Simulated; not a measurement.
# CuPt3, PBE: a self-consistent calculation at fixed positions

Program: an electronic-structure code (development build), plane waves with its own PAW datasets. The cell is a known structure type with other elements put in, at an estimated volume. It was generated, and needn't be a real material.

## Input

Lengths are in Å, energies in eV and positions fractional. Keys for the starting density, mixing and convergence are left out.

```yaml
crystal:
  lattice:
    - [3.817347, 0.0, 0.0]
    - [0.0, 3.817347, 0.0]
    - [0.0, 0.0, 3.817347]
  atoms:
    - { symbol: Cu, position: [0.0, 0.0, 0.0] }
    - { symbol: Pt, position: [0.0, 0.5, 0.5] }
    - { symbol: Pt, position: [0.5, 0.0, 0.5] }
    - { symbol: Pt, position: [0.5, 0.5, 0.0] }
kpoints:
  mp_grid: { grid: [5, 5, 5], shift: [0.5, 0.5, 0.5] }
magnetization:
  spin_polarized: false
scf:
  occupations: { method: fermi_dirac }
  lower_state_search: "off"
hamiltonian:
  pseudopotentials: { kind: paw }
  xc: pbe
basis:
  ecutwfc: 420
```

## Result

- Free energy: -44194.4530 eV per cell, -11048.6132 eV per atom (its zero depends on the PAW datasets)
- Energy extrapolated to zero smearing: -44194.3791 eV per cell
- Valence electrons: 73
- k-points at the start of the run: 10
- Spin: not polarised

Electrons near each atom are the smooth valence density's integral over a sphere (radii in Å: Cu 1.40, Pt 1.40). The spheres may overlap, only waves up to 11 Å⁻¹ are summed, and the values aren't ionic charges.

| Atom | Electrons |
|---|---|
| Cu 1 | 18.81 |
| Pt 2 | 17.24 |
| Pt 3 | 17.24 |
| Pt 4 | 17.24 |

Long-wave Fourier components of the smooth valence density, as its integral over the cell times exp(-iG·r), in electrons:

| h k l | d, Å | Re | Im |
|---|---|---|---|
| 0 0 1 | 3.817 | 2.96 | 0.00 |
| 0 1 0 | 3.817 | 2.96 | 0.00 |
| 1 0 0 | 3.817 | 2.96 | 0.00 |
| 0 1 1 | 2.699 | 4.09 | 0.00 |
| 0 1 -1 | 2.699 | 4.09 | 0.00 |
| 1 0 1 | 2.699 | 4.09 | 0.00 |
| 1 0 -1 | 2.699 | 4.09 | 0.00 |
| 1 1 0 | 2.699 | 4.09 | 0.00 |
| 1 -1 0 | 2.699 | 4.09 | 0.00 |
| 1 1 1 | 2.204 | 34.5 | 0.00 |
| 1 1 -1 | 2.204 | 34.5 | 0.00 |
| 1 -1 1 | 2.204 | 34.5 | 0.00 |
| 1 -1 -1 | 2.204 | 34.5 | 0.00 |
| 0 0 2 | 1.909 | 28.5 | 0.00 |

This state isn't known to be the ground state.
